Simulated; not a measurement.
# GaSb, a composed functional: a self-consistent calculation at fixed positions

Program: an electronic-structure code (development build), plane waves with its own PAW datasets. The cell is a slab in vacuum. It was generated, and needn't be a real material.

## Input

Lengths are in Å, energies in eV and positions fractional. Keys for the starting density, mixing and convergence are left out.

```yaml
crystal:
  lattice:
    - [4.148991, 0.0, 0.0]
    - [-0.011698, 4.171892, 0.0]
    - [0.0, 0.0, 12.03507]
  atoms:
    - { symbol: Ga, position: [0.866253, 0.872707, 0.066647] }
    - { symbol: Sb, position: [0.343661, 0.860522, 0.185952] }
kpoints:
  mp_grid: { grid: [4, 4, 1], shift: [0.5, 0.0, 0.0] }
magnetization:
  spin_polarized: false
scf:
  occupations: { method: fermi_dirac }
  lower_state_search: "off"
hamiltonian:
  pseudopotentials: { kind: paw }
  xc: { exchange: { b88: 0.4, rpw86: 0.6 }, correlation: vwn5 }
basis:
  ecutwfc: 420
```

## Result

- Free energy: -10421.0648 eV per cell, -5210.5324 eV per atom (its zero depends on the PAW datasets)
- Energy extrapolated to zero smearing: -10421.0363 eV per cell
- Valence electrons: 28
- k-points at the start of the run: 8
- Spin: not polarised

Electrons near each atom are the smooth valence density's integral over a sphere (radii in Å: Ga 1.40, Sb 1.40). The spheres may overlap, only waves up to 11 Å⁻¹ are summed, and the values aren't ionic charges.

| Atom | Electrons |
|---|---|
| Ga 1 | 11.94 |
| Sb 2 | 13.13 |

Long-wave Fourier components of the smooth valence density, as its integral over the cell times exp(-iG·r), in electrons:

| h k l | d, Å | Re | Im |
|---|---|---|---|
| 0 0 1 | 12.035 | 17.2 | -18.4 |
| 0 0 2 | 6.018 | -1.15 | -17.9 |
| 0 1 0 | 4.172 | 14.4 | 16.0 |
| 1 0 0 | 4.149 | 0.80 | -1.46 |
| 0 0 3 | 4.012 | -6.98 | -6.01 |
| 0 1 1 | 3.942 | 19.8 | 0.77 |
| 0 1 -1 | 3.942 | -1.32 | 19.2 |
| 1 0 1 | 3.922 | -1.25 | 6.10 |
| 1 0 -1 | 3.922 | 8.97 | 0.72 |
| 0 1 2 | 3.429 | 10.8 | -10.1 |
| 0 1 -2 | 3.429 | -10.4 | 9.04 |
| 1 0 2 | 3.416 | 7.46 | 9.55 |
| 1 0 -2 | 3.416 | 8.60 | 11.3 |
| 0 0 4 | 3.009 | -1.33 | -0.14 |

This state isn't known to be the ground state.
